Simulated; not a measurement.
# YNaS2, PBE: a self-consistent calculation at fixed positions

Program: an electronic-structure code (development build), plane waves with its own PAW datasets. The cell is strained, with displaced atoms. It was generated, and needn't be a real material.

## Input

Lengths are in Å, energies in eV and positions fractional. Keys for the starting density, mixing and convergence are left out.

```yaml
crystal:
  lattice:
    - [4.012154, -0.027565, 0.000286]
    - [-2.029949, 3.524826, -0.08851]
    - [-2.013556, 1.01351, 6.773427]
  atoms:
    - { symbol: "Y", position: [0.478013, 0.503743, 0.500665] }
    - { symbol: Na, position: [0.97912, 0.005982, 0.999723] }
    - { symbol: S, position: [0.184658, 0.729392, 0.71562] }
    - { symbol: S, position: [0.821048, 0.232492, 0.284056] }
kpoints:
  mp_grid: { grid: [5, 5, 3], shift: [0.5, 0.0, 0.5] }
magnetization:
  spin_polarized: false
scf:
  occupations: { method: fermi_dirac }
  lower_state_search: "off"
hamiltonian:
  pseudopotentials: { kind: paw }
  xc: pbe
basis:
  ecutwfc: 420
```

## Result

- Free energy: -7146.2948 eV per cell, -1786.5737 eV per atom (its zero depends on the PAW datasets)
- Energy extrapolated to zero smearing: -7146.2948 eV per cell
- Valence electrons: 32
- k-points at the start of the run: 38
- Spin: not polarised

Electrons near each atom are the smooth valence density's integral over a sphere (radii in Å: Y 1.40, Na 1.40, S 1.32). The spheres may overlap, only waves up to 11 Å⁻¹ are summed, and the values aren't ionic charges.

| Atom | Electrons |
|---|---|
| Y 1 | 8.89 |
| Na 2 | 8.21 |
| S 3 | 5.40 |
| S 4 | 5.43 |

Long-wave Fourier components of the smooth valence density, as its integral over the cell times exp(-iG·r), in electrons:

| h k l | d, Å | Re | Im |
|---|---|---|---|
| 0 0 1 | 6.797 | -3.12 | 0.05 |
| 0 1 0 | 3.486 | 0.87 | -0.13 |
| 1 -1 -1 | 3.438 | -0.38 | 0.35 |
| 1 0 0 | 3.399 | 3.83 | 0.04 |
| 0 0 2 | 3.398 | 7.00 | -0.04 |
| 1 -1 0 | 3.339 | 6.81 | 2.95 |
| 1 0 -1 | 3.304 | 6.39 | 1.86 |
| 0 1 1 | 3.267 | 6.60 | -1.15 |
| 0 1 -1 | 2.960 | 16.9 | 0.26 |
| 1 -1 -2 | 2.854 | 16.2 | 1.20 |
| 1 0 1 | 2.831 | 15.0 | 1.43 |
| 1 -1 1 | 2.691 | 4.28 | -0.02 |
| 1 0 -2 | 2.673 | 1.78 | 0.12 |
| 0 1 2 | 2.595 | 3.58 | 0.15 |

This state isn't known to be the ground state.
